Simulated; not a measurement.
# RbOs2Si2, a composed functional: a self-consistent calculation at fixed positions

Program: an electronic-structure code (development build), plane waves with its own PAW datasets. The cell is a known structure type with other elements put in, at an estimated volume. It was generated, and needn't be a real material.

## Input

Lengths are in Å, energies in eV and positions fractional. Keys for the starting density, mixing and convergence are left out.

```yaml
crystal:
  lattice:
    - [0.0, 4.469045, 0.0]
    - [4.469045, 0.0, 0.0]
    - [2.234522, 2.234522, -5.221342]
  atoms:
    - { symbol: Rb, position: [0.0, 0.0, 0.0] }
    - { symbol: Os, position: [0.75, 0.25, 0.5] }
    - { symbol: Os, position: [0.25, 0.75, 0.5] }
    - { symbol: Si, position: [0.375, 0.375, 0.25] }
    - { symbol: Si, position: [0.625, 0.625, 0.75] }
kpoints:
  mp_grid: { grid: [3, 3, 2], shift: [0, 0, 0] }
magnetization:
  spin_polarized: false
scf:
  occupations: { method: fermi_dirac }
hamiltonian:
  pseudopotentials: { kind: paw }
  xc:
    exchange: pbe
    correlation: pbe
    exx: { coeff: 0.48, omega: 0.16 }
basis:
  ecutwfc: 420
```

## Result

The hybrid ran on the mesh above. Its free energy and density were then corrected to a 5×5×4 mesh, by adding the change that a PBE run showed between the two meshes.

- Free energy: -27317.4253 eV per cell, -5463.4851 eV per atom (its zero depends on the PAW datasets)
- Valence electrons: 49
- k-points at the start of the run: 8
- Spin: not polarised

Electrons near each atom are the smooth valence density's integral over a sphere (radii in Å: Rb 1.40, Os 1.40, Si 1.40). The spheres may overlap, only waves up to 11 Å⁻¹ are summed, and the values aren't ionic charges.

| Atom | Electrons |
|---|---|
| Rb 1 | 7.56 |
| Os 2 | 14.65 |
| Os 3 | 14.65 |
| Si 4 | 3.38 |
| Si 5 | 3.38 |

Long-wave Fourier components of the smooth valence density, as its integral over the cell times exp(-iG·r), in electrons:

| h k l | d, Å | Re | Im |
|---|---|---|---|
| 0 0 1 | 5.221 | -19.7 | 0.00 |
| 0 1 0 | 4.109 | 2.96 | 0.00 |
| 0 1 1 | 4.109 | 2.96 | 0.00 |
| 1 0 0 | 4.109 | 2.96 | 0.00 |
| 1 0 1 | 4.109 | 2.96 | 0.00 |
| 1 1 1 | 3.160 | -12.2 | 0.00 |
| 1 -1 0 | 3.160 | -12.3 | 0.00 |
| 0 1 -1 | 2.746 | 4.80 | 0.00 |
| 1 0 2 | 2.746 | 4.81 | 0.00 |
| 1 0 -1 | 2.746 | 4.80 | 0.00 |
| 0 1 2 | 2.746 | 4.81 | 0.00 |
| 1 1 2 | 2.704 | 19.6 | 0.00 |
| 1 -1 1 | 2.704 | 19.7 | 0.00 |
| 1 -1 -1 | 2.704 | 19.7 | 0.00 |

This state isn't known to be the ground state.
